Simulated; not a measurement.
# Ga6Pb2TeMg, PBE: a self-consistent calculation at fixed positions

Program: an electronic-structure code (development build), plane waves with its own PAW datasets. The cell is a known structure type with other elements put in, at an estimated volume. It was generated, and needn't be a real material.

## Input

Lengths are in Å, energies in eV and positions fractional. Keys for the starting density, mixing and convergence are left out.

```yaml
crystal:
  lattice:
    - [0.0, 4.490815, 4.490815]
    - [4.490815, 0.0, 4.490815]
    - [4.490815, 4.490815, 0.0]
  atoms:
    - { symbol: Ga, position: [0.7392, 0.2608, 0.2608] }
    - { symbol: Ga, position: [0.2608, 0.7392, 0.2608] }
    - { symbol: Ga, position: [0.2608, 0.7392, 0.7392] }
    - { symbol: Ga, position: [0.7392, 0.2608, 0.7392] }
    - { symbol: Ga, position: [0.2608, 0.2608, 0.7392] }
    - { symbol: Ga, position: [0.7392, 0.7392, 0.2608] }
    - { symbol: Pb, position: [0.25, 0.25, 0.25] }
    - { symbol: Pb, position: [0.75, 0.75, 0.75] }
    - { symbol: Te, position: [0.5, 0.5, 0.5] }
    - { symbol: Mg, position: [0.0, 0.0, 0.0] }
kpoints:
  mp_grid: { grid: [4, 4, 4], shift: [0.0, 0.0, 0.0] }
magnetization:
  spin_polarized: false
scf:
  occupations: { method: fermi_dirac }
  lower_state_search: "off"
hamiltonian:
  pseudopotentials: { kind: paw }
  xc: pbe
basis:
  ecutwfc: 420
```

## Result

- Free energy: -55397.1596 eV per cell, -5539.7160 eV per atom (its zero depends on the PAW datasets)
- Energy extrapolated to zero smearing: -55397.0949 eV per cell
- Valence electrons: 132
- k-points at the start of the run: 8
- Spin: not polarised

Electrons near each atom are the smooth valence density's integral over a sphere (radii in Å: Ga 1.40, Pb 1.40, Te 1.40, Mg 1.40). The spheres may overlap, only waves up to 11 Å⁻¹ are summed, and the values aren't ionic charges.

| Atom | Electrons |
|---|---|
| Ga 1 | 12.53 |
| Ga 2 | 12.53 |
| Ga 3 | 12.53 |
| Ga 4 | 12.53 |
| Ga 5 | 12.53 |
| Ga 6 | 12.53 |
| Pb 7 | 12.15 |
| Pb 8 | 12.15 |
| Te 9 | 15.86 |
| Mg 10 | 9.82 |

Long-wave Fourier components of the smooth valence density, as its integral over the cell times exp(-iG·r), in electrons:

| h k l | d, Å | Re | Im |
|---|---|---|---|
| 0 0 1 | 5.186 | -8.84 | 0.00 |
| 0 1 0 | 5.186 | -8.84 | 0.00 |
| 1 0 0 | 5.186 | -8.84 | 0.00 |
| 1 1 1 | 5.186 | -8.84 | 0.00 |
| 0 1 1 | 4.491 | 21.8 | 0.00 |
| 1 0 1 | 4.491 | 21.8 | 0.00 |
| 1 1 0 | 4.491 | 21.8 | 0.00 |
| 0 1 -1 | 3.175 | 14.6 | 0.00 |
| 1 0 -1 | 3.175 | 14.6 | 0.00 |
| 1 1 2 | 3.175 | 14.6 | 0.00 |
| 1 2 1 | 3.175 | 14.6 | 0.00 |
| 1 -1 0 | 3.175 | 14.6 | 0.00 |
| 2 1 1 | 3.175 | 14.6 | 0.00 |
| 0 1 2 | 2.708 | -0.69 | 0.00 |

This state isn't known to be the ground state.
